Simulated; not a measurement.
# K2Lu2Hg2, PBE: a self-consistent calculation at fixed positions

Program: an electronic-structure code (development build), plane waves with its own PAW datasets. The cell is a known structure type with other elements put in, then strained and with its atoms displaced. It was generated, and needn't be a real material.

## Input

Lengths are in Å, energies in eV and positions fractional. Keys for the starting density, mixing and convergence are left out.

```yaml
crystal:
  lattice:
    - [2.830464, 4.970416, 0.007174]
    - [-2.833367, 4.972092, 0.006735]
    - [0.000721, 0.013188, 9.35475]
  atoms:
    - { symbol: K, position: [0.111226, 0.009908, 0.007934] }
    - { symbol: K, position: [0.08091, 0.950526, 0.504034] }
    - { symbol: Lu, position: [0.711793, 0.670823, 0.255] }
    - { symbol: Lu, position: [0.300699, 0.351983, 0.745473] }
    - { symbol: Hg, position: [0.308091, 0.332139, 0.295102] }
    - { symbol: Hg, position: [0.6307, 0.592867, 0.761132] }
kpoints:
  mp_grid: { grid: [4, 4, 2], shift: [0.0, 0.5, 0.0] }
magnetization:
  spin_polarized: false
scf:
  occupations: { method: fermi_dirac }
  lower_state_search: "off"
hamiltonian:
  pseudopotentials: { kind: paw }
  xc: pbe
basis:
  ecutwfc: 420
```

## Result

- Free energy: -60164.8424 eV per cell, -10027.4737 eV per atom (its zero depends on the PAW datasets)
- Energy extrapolated to zero smearing: -60164.6868 eV per cell
- Valence electrons: 108
- k-points at the start of the run: 16
- Spin: not polarised

Electrons near each atom are the smooth valence density's integral over a sphere (radii in Å: K 1.40, Lu 1.40, Hg 1.40). The spheres may overlap, only waves up to 11 Å⁻¹ are summed, and the values aren't ionic charges.

| Atom | Electrons |
|---|---|
| K 1 | 7.83 |
| K 2 | 7.84 |
| Lu 3 | 22.61 |
| Lu 4 | 22.63 |
| Hg 5 | 18.54 |
| Hg 6 | 18.56 |

Long-wave Fourier components of the smooth valence density, as its integral over the cell times exp(-iG·r), in electrons:

| h k l | d, Å | Re | Im |
|---|---|---|---|
| 0 0 1 | 9.355 | -5.43 | 0.51 |
| 1 1 0 | 4.971 | -23.7 | -6.62 |
| 0 1 0 | 4.923 | -31.2 | -2.01 |
| 1 0 0 | 4.920 | -17.5 | -10.7 |
| 0 0 2 | 4.677 | -57.7 | 10.2 |
| 1 1 1 | 4.395 | -0.78 | 7.92 |
| 1 1 -1 | 4.385 | 5.06 | -23.4 |
| 0 1 1 | 4.359 | 14.1 | -6.33 |
| 1 0 1 | 4.357 | 13.3 | -3.13 |
| 0 1 -1 | 4.354 | -9.70 | 10.3 |
| 1 0 -1 | 4.352 | -12.4 | 10.8 |
| 1 1 2 | 3.411 | 35.9 | -8.40 |
| 1 1 -2 | 3.402 | 41.1 | 2.26 |
| 0 1 2 | 3.393 | 50.9 | -3.40 |

This state isn't known to be the ground state.
